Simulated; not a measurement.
# F24Li8Zr4Ge, r2SCAN: a self-consistent calculation at fixed positions

Program: an electronic-structure code (development build), plane waves with its own PAW datasets. The cell is a crystal's, with a point defect. It was generated, and needn't be a real material.

## Input

Lengths are in Å, energies in eV and positions fractional. Keys for the starting density, mixing and convergence are left out.

```yaml
crystal:
  lattice:
    - [7.930255, 4.663253, 0.090809]
    - [-2.576674, 4.547649, 0.103513]
    - [5.241577, 0.274631, 9.610547]
  atoms:
    - { symbol: F, position: [0.107091, 0.890528, 0.120775] }
    - { symbol: F, position: [0.605105, 0.395975, 0.119789] }
    - { symbol: F, position: [0.357284, 0.638618, 0.623101] }
    - { symbol: F, position: [0.855012, 0.144555, 0.619311] }
    - { symbol: F, position: [0.444407, 0.895747, 0.119816] }
    - { symbol: F, position: [0.191612, 0.138283, 0.617673] }
    - { symbol: F, position: [0.937588, 0.388718, 0.121098] }
    - { symbol: F, position: [0.692257, 0.639337, 0.622095] }
    - { symbol: F, position: [0.270323, 0.38573, 0.124505] }
    - { symbol: F, position: [0.022559, 0.64474, 0.621935] }
    - { symbol: F, position: [0.771985, 0.905884, 0.121358] }
    - { symbol: F, position: [0.520524, 0.15396, 0.623687] }
    - { symbol: F, position: [0.312916, 0.351729, 0.377184] }
    - { symbol: F, position: [0.070949, 0.601606, 0.875132] }
    - { symbol: F, position: [0.80967, 0.854039, 0.381948] }
    - { symbol: F, position: [0.560419, 0.109959, 0.880016] }
    - { symbol: F, position: [0.13516, 0.848197, 0.381996] }
    - { symbol: F, position: [0.649612, 0.353596, 0.380865] }
    - { symbol: F, position: [0.393609, 0.605642, 0.879108] }
    - { symbol: F, position: [0.902055, 0.102521, 0.877308] }
    - { symbol: F, position: [0.471387, 0.869287, 0.376076] }
    - { symbol: F, position: [0.228489, 0.115426, 0.883205] }
    - { symbol: F, position: [0.975253, 0.355546, 0.378434] }
    - { symbol: F, position: [0.72527, 0.614832, 0.882941] }
    - { symbol: Li, position: [0.042854, 0.629307, 0.246093] }
    - { symbol: Li, position: [0.545745, 0.121086, 0.248078] }
    - { symbol: Li, position: [0.294148, 0.368649, 0.753265] }
    - { symbol: Li, position: [0.790958, 0.873974, 0.748737] }
    - { symbol: Li, position: [0.21015, 0.124274, 0.247847] }
    - { symbol: Li, position: [0.708112, 0.629064, 0.249028] }
    - { symbol: Li, position: [0.464442, 0.877389, 0.752687] }
    - { symbol: Li, position: [0.955598, 0.380947, 0.753354] }
    - { symbol: Zr, position: [0.001595, 0.995916, 0.996643] }
    - { symbol: Zr, position: [0.499682, 0.503652, 0.997327] }
    - { symbol: Zr, position: [0.243602, 0.749377, 0.50489] }
    - { symbol: Zr, position: [0.749532, 0.254076, 0.500088] }
    - { symbol: Ge, position: [0.331383, 0.026656, 0.975939] }
kpoints:
  mp_grid: { grid: [3, 4, 2], shift: [0.0, 0.5, 0.0] }
magnetization:
  spin_polarized: false
scf:
  occupations: { method: fermi_dirac, width: 0.03 }
  lower_state_search: "off"
hamiltonian:
  pseudopotentials: { kind: paw }
  xc: r2scan
basis:
  ecutwfc: 500
```

## Result

- Free energy: -42208.2729 eV per cell, -1140.7641 eV per atom (its zero depends on the PAW datasets)
- Energy extrapolated to zero smearing: -42208.2500 eV per cell
- Valence electrons: 254
- k-points at the start of the run: 12
- Spin: not polarised

Electrons near each atom are the smooth valence density's integral over a sphere (radii in Å: F 0.96, Li 1.40, Zr 1.40, Ge 1.40). The spheres may overlap, only waves up to 11 Å⁻¹ are summed, and the values aren't ionic charges.

| Atom | Electrons |
|---|---|
| F 1 | 6.78 |
| F 2 | 6.74 |
| F 3 | 6.73 |
| F 4 | 6.74 |
| F 5 | 6.74 |
| F 6 | 6.73 |
| F 7 | 6.73 |
| F 8 | 6.74 |
| F 9 | 6.78 |
| F 10 | 6.75 |
| F 11 | 6.75 |
| F 12 | 6.75 |
| F 13 | 6.72 |
| F 14 | 6.74 |
| F 15 | 6.72 |
| F 16 | 6.80 |
| F 17 | 6.73 |
| F 18 | 6.75 |
| F 19 | 6.78 |
| F 20 | 6.75 |
| F 21 | 6.74 |
| F 22 | 6.87 |
| F 23 | 6.75 |
| F 24 | 6.75 |
| Li 25 | 2.88 |
| Li 26 | 2.93 |
| Li 27 | 2.95 |
| Li 28 | 2.83 |
| Li 29 | 2.93 |
| Li 30 | 2.76 |
| Li 31 | 3.10 |
| Li 32 | 2.79 |
| Zr 33 | 10.15 |
| Zr 34 | 10.22 |
| Zr 35 | 9.92 |
| Zr 36 | 10.02 |
| Ge 37 | 13.61 |

Long-wave Fourier components of the smooth valence density, as the integral over the cell of the density times exp(-iG·r), in electrons:

| h k l | d, Å | Re | Im |
|---|---|---|---|
| 0 0 1 | 9.610 | 13.4 | 2.57 |
| 1 0 1 | 8.360 | -5.10 | -12.9 |
| 1 0 0 | 8.234 | -5.94 | -11.3 |
| 1 0 2 | 5.306 | -1.72 | -10.9 |
| 1 0 -1 | 5.209 | -9.19 | -9.78 |
| 0 1 0 | 5.092 | 11.7 | -2.88 |
| 0 1 -1 | 4.990 | 12.4 | -2.11 |
| 0 0 2 | 4.805 | 35.0 | 3.43 |
| 2 0 1 | 4.599 | 17.4 | 8.09 |
| 1 1 0 | 4.572 | 16.3 | -7.39 |
| 1 -1 1 | 4.512 | 22.1 | -7.50 |
| 1 1 1 | 4.202 | -6.32 | -9.26 |
| 2 0 2 | 4.180 | -9.42 | 7.48 |
| 0 1 1 | 4.129 | 10.7 | -1.12 |

This state isn't known to be the ground state.
